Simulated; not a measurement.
# RbSe3Co, a composed functional: a self-consistent calculation at fixed positions

Program: an electronic-structure code (development build), plane waves with its own PAW datasets. The cell is a known structure type with other elements put in, at an estimated volume. It was generated, and needn't be a real material.

## Input

Lengths are in Å, energies in eV and positions fractional. Keys for the starting density, mixing and convergence are left out.

```yaml
crystal:
  lattice:
    - [4.873256, 0.0, 0.0]
    - [0.0, 4.873256, 0.0]
    - [0.0, 0.0, 4.873256]
  atoms:
    - { symbol: Rb, position: [0.0, 0.0, 0.0] }
    - { symbol: Se, position: [0.0, 0.5, 0.5] }
    - { symbol: Se, position: [0.5, 0.0, 0.5] }
    - { symbol: Se, position: [0.5, 0.5, 0.0] }
    - { symbol: Co, position: [0.5, 0.5, 0.5] }
kpoints:
  mp_grid: { grid: [4, 4, 4], shift: [0.0, 0.0, 0.0] }
magnetization:
  spin_polarized: false
scf:
  occupations: { method: fermi_dirac, width: 0.0564 }
  lower_state_search: "off"
hamiltonian:
  pseudopotentials: { kind: paw }
  xc: { exchange: r2scan, correlation: pbe }
basis:
  ecutwfc: 500
```

## Result

- Free energy: -24842.0455 eV per cell, -4968.4091 eV per atom (its zero depends on the PAW datasets)
- Energy extrapolated to zero smearing: -24841.9946 eV per cell
- Valence electrons: 74
- k-points at the start of the run: 10
- Spin: not polarised

Electrons near each atom are the smooth valence density's integral over a sphere (radii in Å: Rb 1.40, Se 1.40, Co 1.39). The spheres may overlap, only waves up to 11 Å⁻¹ are summed, and the values aren't ionic charges.

| Atom | Electrons |
|---|---|
| Rb 1 | 7.53 |
| Se 2 | 14.95 |
| Se 3 | 14.95 |
| Se 4 | 14.95 |
| Co 5 | 16.70 |

Long-wave Fourier components of the smooth valence density, as its integral over the cell times exp(-iG·r), in electrons:

| h k l | d, Å | Re | Im |
|---|---|---|---|
| 0 0 1 | 4.873 | -22.0 | 0.00 |
| 0 1 0 | 4.873 | -22.0 | 0.00 |
| 1 0 0 | 4.873 | -22.0 | 0.00 |
| 0 1 1 | 3.446 | 6.40 | 0.00 |
| 0 1 -1 | 3.446 | 6.40 | 0.00 |
| 1 0 1 | 3.446 | 6.40 | 0.00 |
| 1 0 -1 | 3.446 | 6.40 | 0.00 |
| 1 1 0 | 3.446 | 6.40 | 0.00 |
| 1 -1 0 | 3.446 | 6.40 | 0.00 |
| 1 1 1 | 2.814 | 22.8 | 0.00 |
| 1 1 -1 | 2.814 | 22.8 | 0.00 |
| 1 -1 1 | 2.814 | 22.8 | 0.00 |
| 1 -1 -1 | 2.814 | 22.8 | 0.00 |
| 0 0 2 | 2.437 | 42.0 | 0.00 |

This state isn't known to be the ground state.
